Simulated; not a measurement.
# Se2K2Cu2, a composed functional: a self-consistent calculation at fixed positions

Program: an electronic-structure code (development build), plane waves with its own PAW datasets. The cell matches entry 7221372 of the Crystallography Open Database, at 1.010 times its volume per atom.

## Input

Lengths are in Å, energies in eV and positions fractional. Keys for the starting density, mixing and convergence are left out.

```yaml
crystal:
  lattice:
    - [4.19434645, 0.0, 0.0]
    - [-2.09717323, 3.63241441, 0.0]
    - [0.0, 0.0, 9.57274286]
  atoms:
    - { symbol: Se, position: [0.3333, 0.6667, 0.25] }
    - { symbol: Se, position: [0.6666, 0.3333, 0.75] }
    - { symbol: K, position: [0.0, 0.0, 0.0] }
    - { symbol: K, position: [0.0, 0.0, 0.5] }
    - { symbol: Cu, position: [0.3333, 0.6667, 0.75] }
    - { symbol: Cu, position: [0.6666, 0.3333, 0.25] }
kpoints:
  mp_grid: { grid: [3, 3, 1], shift: [0, 0, 0] }
magnetization:
  spin_polarized: false
scf:
  occupations: { method: fermi_dirac, width: 0.1453 }
hamiltonian:
  pseudopotentials: { kind: paw }
  xc:
    exchange: pbe
    correlation: pbe
    exx: { coeff: 0.226, omega: 0.311 }
basis:
  ecutwfc: 420
```

## Result

The hybrid ran on the mesh above. Its free energy and density were then corrected to a 5×5×2 mesh, by adding the change that a PBE run showed between the two meshes.

- Free energy: -27271.1380 eV per cell, -4545.1897 eV per atom (its zero depends on the PAW datasets)
- Valence electrons: 88
- k-points at the start of the run: 4
- Spin: not polarised

Electrons near each atom are the smooth valence density's integral over a sphere (radii in Å: Se 1.40, K 1.40, Cu 1.40). The spheres may overlap, only waves up to 11 Å⁻¹ are summed, and the values aren't ionic charges.

| Atom | Electrons |
|---|---|
| Se 1 | 15.16 |
| Se 2 | 15.16 |
| K 3 | 7.78 |
| K 4 | 7.78 |
| Cu 5 | 18.57 |
| Cu 6 | 18.57 |

Long-wave Fourier components of the smooth valence density, as its integral over the cell times exp(-iG·r), in electrons:

| h k l | d, Å | Re | Im |
|---|---|---|---|
| 0 0 2 | 4.786 | -47.6 | 0.00 |
| 0 1 0 | 3.632 | -16.2 | 0.00 |
| 1 0 0 | 3.632 | -16.2 | -0.01 |
| 1 -1 0 | 3.632 | -16.2 | -0.01 |
| 0 1 1 | 3.396 | -6.20 | 0.00 |
| 0 1 -1 | 3.396 | 6.20 | 0.00 |
| 1 0 1 | 3.396 | 6.20 | 0.00 |
| 1 0 -1 | 3.396 | -6.20 | 0.00 |
| 1 -1 1 | 3.396 | -6.20 | 0.00 |
| 1 -1 -1 | 3.396 | 6.20 | 0.00 |
| 0 1 2 | 2.893 | 34.8 | 0.00 |
| 0 1 -2 | 2.893 | 34.8 | 0.00 |
| 1 0 2 | 2.893 | 34.8 | 0.01 |
| 1 0 -2 | 2.893 | 34.8 | 0.01 |

This state isn't known to be the ground state.
